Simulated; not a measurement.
# S2ErRb, r2SCAN +U: a self-consistent calculation at fixed positions

Program: an electronic-structure code (development build), plane waves with its own PAW datasets. The cell is a known structure type with other elements put in, then strained and with its atoms displaced. It was generated, and needn't be a real material.

## Input

Lengths are in Å, energies in eV and positions fractional. Keys for the starting density, mixing and convergence are left out.

```yaml
crystal:
  lattice:
    - [2.085549, 3.602046, 0.016749]
    - [-2.127281, 3.62614, -0.021959]
    - [0.085199, -2.414935, 7.815333]
  atoms:
    - { symbol: S, position: [0.233274, 0.243577, 0.699341] }
    - { symbol: S, position: [0.766231, 0.766514, 0.300902] }
    - { symbol: Er, position: [0.498703, 0.478891, 0.497651] }
    - { symbol: Rb, position: [0.991889, 0.000259, 0.00358] }
kpoints:
  mp_grid: { grid: [5, 5, 3], shift: [0.0, 0.0, 0.0] }
magnetization:
  spin_polarized: false
scf:
  occupations: { method: fermi_dirac, width: 0.0202 }
hamiltonian:
  pseudopotentials: { kind: paw }
  xc: r2scan
  hubbard:
    projectors: all-electron-ortho-atomic
    sites: [{ species: Er, l: f, u: 2.84, j: 0.87 }]
basis:
  ecutwfc: 500
```

## Result

- Free energy: -17192.5385 eV per cell, -4298.1346 eV per atom (its zero depends on the PAW datasets)
- Energy extrapolated to zero smearing: -17192.5300 eV per cell
- Valence electrons: 43
- k-points at the start of the run: 38
- Spin: not polarised

Electrons near each atom are the smooth valence density's integral over a sphere (radii in Å: S 1.32, Er 1.40, Rb 1.40). The spheres may overlap, only waves up to 11 Å⁻¹ are summed, and the values aren't ionic charges.

| Atom | Electrons |
|---|---|
| S 1 | 5.30 |
| S 2 | 5.31 |
| Er 3 | 19.75 |
| Rb 4 | 7.47 |

Eigenvalues of the Hubbard occupation matrices (for one spin):

- Er 3 4f: 0.12 0.58 1.00 1.00 1.00 1.00 1.00

Long-wave Fourier components of the smooth valence density, as its integral over the cell times exp(-iG·r), in electrons:

| h k l | d, Å | Re | Im |
|---|---|---|---|
| 0 0 1 | 7.813 | -15.9 | -0.46 |
| 0 0 2 | 3.906 | 15.9 | 0.25 |
| 0 1 0 | 3.605 | -10.2 | -2.14 |
| 1 0 0 | 3.587 | -10.1 | 0.14 |
| 1 1 -1 | 3.572 | -9.70 | -1.68 |
| 0 1 -1 | 3.508 | 14.1 | 2.18 |
| 1 1 0 | 3.452 | 13.8 | 2.66 |
| 1 0 -1 | 3.445 | 14.1 | 0.24 |
| 1 0 1 | 3.101 | 24.3 | 0.47 |
| 0 1 1 | 3.080 | 24.0 | 1.88 |
| 1 1 -2 | 3.078 | 23.9 | 1.88 |
| 0 1 -2 | 2.907 | -7.39 | -1.39 |
| 1 1 1 | 2.860 | -7.63 | -2.16 |
| 1 0 -2 | 2.845 | -7.63 | 0.68 |

This state isn't known to be the ground state.
